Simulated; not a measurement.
# RhIr3N, r2SCAN with spin-orbit coupling: a self-consistent calculation at fixed positions

Program: an electronic-structure code (development build), plane waves with its own PAW datasets. The cell is a known structure type with other elements put in, at an estimated volume. It was generated, and needn't be a real material.

## Input

Lengths are in Å, energies in eV and positions fractional. Keys for the starting density, mixing and convergence are left out.

```yaml
crystal:
  lattice:
    - [4.003418, 0.0, 0.0]
    - [0.0, 4.003418, 0.0]
    - [0.0, 0.0, 4.003418]
  atoms:
    - { symbol: Rh, position: [0.0, 0.0, 0.0], spin: 1, spin_axis: [0.0, 0.0, 1.0] }
    - { symbol: Ir, position: [0.0, 0.5, 0.5], spin: 1, spin_axis: [0.0, 0.0, 1.0] }
    - { symbol: Ir, position: [0.5, 0.0, 0.5], spin: 1, spin_axis: [0.0, 0.0, 1.0] }
    - { symbol: Ir, position: [0.5, 0.5, 0.0], spin: 1, spin_axis: [0.0, 0.0, 1.0] }
    - { symbol: "N", position: [0.5, 0.5, 0.5] }
kpoints:
  mp_grid: { grid: [5, 5, 5], shift: [0.5, 0.5, 0.5] }
magnetization:
  noncollinear: true
  spin_orbit: true
scf:
  occupations: { method: fermi_dirac, width: 0.0462 }
hamiltonian:
  pseudopotentials: { kind: paw_fr }
  xc: r2scan
basis:
  ecutwfc: 500
```

## Result

- Free energy: -42561.3081 eV per cell, -8512.2616 eV per atom (its zero depends on the PAW datasets)
- Energy extrapolated to zero smearing: -42561.2798 eV per cell
- Valence electrons: 73
- k-points at the start of the run: 18
- Spin: spinor wavefunctions
- Total spin moment of the cell: about (0.0, 0.0, 0.0) μB

Electrons near each atom are the smooth valence density's integral over a sphere (radii in Å: Rh 1.40, Ir 1.40, N 1.02). The spheres may overlap, only waves up to 11 Å⁻¹ are summed, and the values aren't ionic charges. The spin moments are the program's own, under a smooth weight round each atom that overlaps its neighbours', so an atom can show some of a neighbour's spin and they needn't add up to the total.

| Atom | Electrons | Spin moment (x, y, z), μB |
|---|---|---|
| Rh 1 | 16.29 | 0.00, 0.00, 0.01 |
| Ir 2 | 16.32 | 0.00, 0.00, 0.01 |
| Ir 3 | 16.32 | 0.00, 0.00, 0.01 |
| Ir 4 | 16.32 | 0.00, 0.00, 0.01 |
| N 5 | 5.48 | 0.00, 0.00, 0.00 |

Long-wave Fourier components of the smooth valence density, as its integral over the cell times exp(-iG·r), in electrons:

| h k l | d, Å | Re | Im |
|---|---|---|---|
| 0 0 1 | 4.003 | -3.21 | 0.00 |
| 0 1 0 | 4.003 | -3.21 | 0.00 |
| 1 0 0 | 4.003 | -3.21 | 0.00 |
| 0 1 1 | 2.831 | 3.86 | 0.00 |
| 0 1 -1 | 2.831 | 3.86 | 0.00 |
| 1 0 1 | 2.831 | 3.86 | 0.00 |
| 1 0 -1 | 2.831 | 3.86 | 0.00 |
| 1 1 0 | 2.831 | 3.86 | 0.00 |
| 1 -1 0 | 2.831 | 3.86 | 0.00 |
| 1 1 1 | 2.311 | 27.3 | 0.00 |
| 1 1 -1 | 2.311 | 27.3 | 0.00 |
| 1 -1 1 | 2.311 | 27.3 | 0.00 |
| 1 -1 -1 | 2.311 | 27.3 | 0.00 |
| 0 0 2 | 2.002 | 25.9 | 0.00 |

This state isn't known to be the ground state.
